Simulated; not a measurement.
# Ge2As6, a composed functional: a self-consistent calculation at fixed positions

Program: an electronic-structure code (development build), plane waves with its own PAW datasets. The cell is a known structure type with other elements put in, at an estimated volume, with no exact symmetry. It was generated, and needn't be a real material.

## Input

Lengths are in Å, energies in eV and positions fractional. Keys for the starting density, mixing and convergence are left out.

```yaml
crystal:
  lattice:
    - [3.82811584, 2.15448091, 3.59907567]
    - [-3.66741709, 2.19850723, 3.40091023]
    - [0.11847658, -4.44161083, 3.55447122]
  atoms:
    - { symbol: Ge, position: [0.248979, 0.277994, 0.240858] }
    - { symbol: Ge, position: [0.70907, 0.667893, 0.701182] }
    - { symbol: As, position: [0.815983, 0.254457, 0.812116] }
    - { symbol: As, position: [0.83135, 0.853294, 0.262532] }
    - { symbol: As, position: [0.251296, 0.781788, 0.776763] }
    - { symbol: As, position: [0.246424, 0.74027, 0.226271] }
    - { symbol: As, position: [0.773644, 0.188321, 0.187712] }
    - { symbol: As, position: [0.177691, 0.265086, 0.74851] }
kpoints:
  mp_grid: { grid: [3, 4, 3], shift: [0.5, 0.5, 0.0] }
magnetization:
  spin_polarized: false
scf:
  occupations: { method: fermi_dirac, width: 0.1047 }
  lower_state_search: "off"
hamiltonian:
  pseudopotentials: { kind: paw }
  xc:
    exchange: { pbe: { weight: 1.0, kappa: 0.945, mu: 0.188 } }
    correlation: lda
basis:
  ecutwfc: 420
```

## Result

- Free energy: -37898.1199 eV per cell, -4737.2650 eV per atom (its zero depends on the PAW datasets)
- Energy extrapolated to zero smearing: -37898.0840 eV per cell
- Valence electrons: 118
- k-points at the start of the run: 18
- Spin: not polarised

Electrons near each atom are the smooth valence density's integral over a sphere (radii in Å: Ge 1.40, As 1.40). The spheres may overlap, only waves up to 11 Å⁻¹ are summed, and the values aren't ionic charges.

| Atom | Electrons |
|---|---|
| Ge 1 | 12.73 |
| Ge 2 | 12.83 |
| As 3 | 14.86 |
| As 4 | 15.01 |
| As 5 | 13.98 |
| As 6 | 14.13 |
| As 7 | 15.22 |
| As 8 | 14.42 |

Long-wave Fourier components of the smooth valence density, as its integral over the cell times exp(-iG·r), in electrons:

| h k l | d, Å | Re | Im |
|---|---|---|---|
| 0 0 1 | 5.646 | 10.0 | -0.58 |
| 1 0 0 | 5.620 | 16.6 | -1.98 |
| 0 1 0 | 5.432 | 4.88 | -3.31 |
| 1 0 1 | 4.219 | 3.25 | -0.65 |
| 1 1 0 | 4.091 | 10.7 | -2.89 |
| 0 1 1 | 4.017 | 4.85 | -21.9 |
| 0 1 -1 | 3.819 | 0.80 | 3.70 |
| 1 0 -1 | 3.783 | 2.53 | 1.13 |
| 1 -1 0 | 3.744 | -0.87 | 15.1 |
| 1 1 1 | 3.514 | 45.9 | -3.25 |
| 1 -1 1 | 3.175 | -9.81 | 1.52 |
| 1 1 -1 | 3.142 | -18.1 | 3.93 |
| 1 -1 -1 | 3.067 | -17.1 | 6.27 |
| 0 0 2 | 2.823 | -68.4 | -4.80 |

This state isn't known to be the ground state.
